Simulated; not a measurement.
# B2Rb6P4, r2SCAN: a self-consistent calculation at fixed positions

Program: an electronic-structure code (development build), plane waves with its own PAW datasets. The cell is strained, with displaced atoms. It was generated, and needn't be a real material.

## Input

Lengths are in Å, energies in eV and positions fractional. Keys for the starting density, mixing and convergence are left out.

```yaml
crystal:
  lattice:
    - [4.712611, 4.510558, 0.119693]
    - [4.816764, -4.618141, -0.013196]
    - [3.203084, -0.164272, -9.057965]
  atoms:
    - { symbol: B, position: [0.203831, 0.78197, 0.780336] }
    - { symbol: B, position: [0.811009, 0.220055, 0.240223] }
    - { symbol: Rb, position: [0.149519, 0.813137, 0.249162] }
    - { symbol: Rb, position: [0.869047, 0.194436, 0.749403] }
    - { symbol: P, position: [0.065559, 0.653008, 0.659744] }
    - { symbol: P, position: [0.351286, 0.89771, 0.850422] }
    - { symbol: P, position: [0.909565, 0.309848, 0.346531] }
    - { symbol: P, position: [0.658675, 0.101365, 0.149949] }
    - { symbol: Rb, position: [0.353486, 0.218384, 0.475357] }
    - { symbol: Rb, position: [0.752695, 0.661725, 0.009789] }
    - { symbol: Rb, position: [0.643146, 0.745628, 0.526986] }
    - { symbol: Rb, position: [0.242577, 0.327812, 0.968708] }
kpoints:
  mp_grid: { grid: [3, 3, 2], shift: [0.5, 0.5, 0.0] }
magnetization:
  spin_polarized: false
scf:
  occupations: { method: cold, width: 0.1343 }
  lower_state_search: "off"
hamiltonian:
  pseudopotentials: { kind: paw }
  xc: r2scan
basis:
  ecutwfc: 500
```

## Result

- Free energy: -23022.3594 eV per cell, -1918.5299 eV per atom (its zero depends on the PAW datasets)
- Energy extrapolated to zero smearing: -23022.3594 eV per cell
- Valence electrons: 80
- k-points at the start of the run: 10
- Spin: not polarised

Electrons near each atom are the smooth valence density's integral over a sphere (radii in Å: B 1.15, Rb 1.40, P 1.39). The spheres may overlap, only waves up to 11 Å⁻¹ are summed, and the values aren't ionic charges.

| Atom | Electrons |
|---|---|
| B 1 | 3.12 |
| B 2 | 3.44 |
| Rb 3 | 7.45 |
| Rb 4 | 7.47 |
| P 5 | 4.48 |
| P 6 | 4.93 |
| P 7 | 5.00 |
| P 8 | 4.68 |
| Rb 9 | 7.47 |
| Rb 10 | 7.47 |
| Rb 11 | 7.47 |
| Rb 12 | 7.47 |

Long-wave Fourier components of the smooth valence density, as its integral over the cell times exp(-iG·r), in electrons:

| h k l | d, Å | Re | Im |
|---|---|---|---|
| 0 0 1 | 9.090 | 1.09 | 1.22 |
| 0 1 0 | 6.453 | 3.19 | -0.69 |
| 1 0 0 | 6.376 | 5.23 | 0.10 |
| 0 1 1 | 6.024 | -4.46 | -1.36 |
| 1 0 1 | 5.819 | 4.85 | 0.30 |
| 1 0 -1 | 4.774 | 0.21 | -0.83 |
| 0 1 -1 | 4.731 | -0.03 | 1.96 |
| 1 1 1 | 4.686 | 3.62 | -1.48 |
| 1 -1 0 | 4.562 | -2.52 | -0.27 |
| 0 0 2 | 4.545 | 2.25 | 1.91 |
| 1 1 0 | 4.510 | -5.06 | -2.91 |
| 0 1 2 | 4.253 | -3.11 | 0.72 |
| 1 0 2 | 4.129 | -7.08 | 0.53 |
| 1 -1 -1 | 4.125 | 5.98 | -0.57 |

This state isn't known to be the ground state.
